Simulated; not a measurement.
# O, r2SCAN: a self-consistent calculation at fixed positions

Program: an electronic-structure code (development build), plane waves with its own PAW datasets. The system is an isolated atom, molecule or cluster in a periodic box.

## Input

Lengths are in Å, energies in eV and positions fractional. Keys for the starting density, mixing and convergence are left out.

```yaml
crystal:
  lattice:
    - [11.433866, 0.0, 0.0]
    - [0.0, 10.889828, 0.0]
    - [0.0, 0.0, 11.019453]
  atoms:
    - { symbol: O, position: [0.5, 0.5, 0.5], spin: 3.0 }
kpoints:
  mp_grid: { grid: [1, 1, 1], shift: [0.0, 0.0, 0.0] }
magnetization:
  spin_polarized: true
scf:
  occupations: { method: cold, width: 0.0157 }
hamiltonian:
  pseudopotentials: { kind: paw }
  xc: r2scan
basis:
  ecutwfc: 500
total_charge: 1
```

## Result

- Free energy: -551.3235 eV per cell, -551.3235 eV per atom (its zero depends on the PAW datasets)
- Energy extrapolated to zero smearing: -551.3235 eV per cell
- Valence electrons: 5
- k-points at the start of the run: 1
- Spin: collinear
- Total spin moment of the cell: about 3.0 μB

Electrons near each atom are the smooth valence density's integral over a sphere (radii in Å: O 0.95). The spheres may overlap, only waves up to 11 Å⁻¹ are summed, and the values aren't ionic charges. The spin moments are the program's own, from other spheres that don't overlap.

| Atom | Electrons | Spin moment, μB |
|---|---|---|
| O 1 | 4.50 | 3.00 |

Long-wave Fourier components of the smooth valence density, as its integral over the cell times exp(-iG·r), in electrons:

| h k l | d, Å | Re | Im |
|---|---|---|---|
| 1 0 0 | 11.434 | -4.90 | 0.00 |
| 0 0 1 | 11.020 | -4.89 | 0.00 |
| 0 1 0 | 10.890 | -4.89 | 0.00 |
| 1 0 1 | 7.934 | 4.79 | 0.00 |
| 1 0 -1 | 7.934 | 4.79 | 0.00 |
| 1 1 0 | 7.886 | 4.79 | 0.00 |
| 1 -1 0 | 7.886 | 4.79 | 0.00 |
| 0 1 1 | 7.746 | 4.78 | 0.00 |
| 0 1 -1 | 7.746 | 4.78 | 0.00 |
| 1 1 1 | 6.413 | -4.69 | 0.00 |
| 1 1 -1 | 6.413 | -4.69 | 0.00 |
| 1 -1 1 | 6.413 | -4.69 | 0.00 |
| 1 -1 -1 | 6.413 | -4.69 | 0.00 |
| 2 0 0 | 5.717 | 4.61 | 0.00 |

This state isn't known to be the ground state.
